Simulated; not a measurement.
# BGeF4Li, LDA: a self-consistent calculation at fixed positions

Program: an electronic-structure code (development build), plane waves with its own PAW datasets. The cell is disordered. It was generated, and needn't be a real material.

## Input

Lengths are in Å, energies in eV and positions fractional. Keys for the starting density, mixing and convergence are left out.

```yaml
crystal:
  lattice:
    - [5.253913, 0.184287, -0.322961]
    - [0.894849, 4.064778, 1.079957]
    - [0.099767, -0.215944, 4.235661]
  atoms:
    - { symbol: B, position: [0.701011, 0.145008, 0.269244] }
    - { symbol: Ge, position: [0.987713, 0.572294, 0.238081] }
    - { symbol: F, position: [0.355082, 0.988175, 0.059732] }
    - { symbol: F, position: [0.342042, 0.110098, 0.473734] }
    - { symbol: F, position: [0.984541, 0.110354, 0.914021] }
    - { symbol: F, position: [0.785299, 0.75645, 0.691109] }
    - { symbol: Li, position: [0.387382, 0.539831, 0.764365] }
kpoints:
  mp_grid: { grid: [4, 5, 4], shift: [0.5, 0.5, 0.5] }
magnetization:
  spin_polarized: false
scf:
  occupations: { method: fermi_dirac }
  lower_state_search: "off"
hamiltonian:
  pseudopotentials: { kind: paw }
  xc: lda
basis:
  ecutwfc: 420
```

## Result

- Free energy: -7734.9536 eV per cell, -1104.9934 eV per atom (its zero depends on the PAW datasets)
- Energy extrapolated to zero smearing: -7734.9344 eV per cell
- Valence electrons: 48
- k-points at the start of the run: 40
- Spin: not polarised

Electrons near each atom are the smooth valence density's integral over a sphere (radii in Å: B 1.15, Ge 1.40, F 0.96, Li 1.40). The spheres may overlap, only waves up to 11 Å⁻¹ are summed, and the values aren't ionic charges.

| Atom | Electrons |
|---|---|
| B 1 | 1.91 |
| Ge 2 | 12.27 |
| F 3 | 6.56 |
| F 4 | 6.59 |
| F 5 | 6.57 |
| F 6 | 6.57 |
| Li 7 | 2.32 |

Long-wave Fourier components of the smooth valence density, as its integral over the cell times exp(-iG·r), in electrons:

| h k l | d, Å | Re | Im |
|---|---|---|---|
| 1 0 0 | 5.111 | 9.70 | -2.19 |
| 0 0 1 | 4.133 | 3.54 | -4.91 |
| 0 1 0 | 4.085 | 5.14 | 2.61 |
| 1 1 0 | 3.643 | -16.8 | -2.78 |
| 1 0 -1 | 3.366 | 9.62 | 3.95 |
| 0 1 1 | 3.294 | 2.77 | 5.50 |
| 1 0 1 | 3.080 | 0.05 | -6.09 |
| 1 1 1 | 2.935 | 9.25 | 3.50 |
| 1 -1 0 | 2.873 | -2.00 | -9.42 |
| 1 -1 -1 | 2.628 | 5.86 | -12.2 |
| 0 1 -1 | 2.628 | 4.00 | -6.25 |
| 1 1 -1 | 2.568 | 5.30 | -13.4 |
| 2 0 0 | 2.555 | 5.38 | 15.0 |
| 2 1 0 | 2.445 | -7.45 | 4.02 |

This state isn't known to be the ground state.
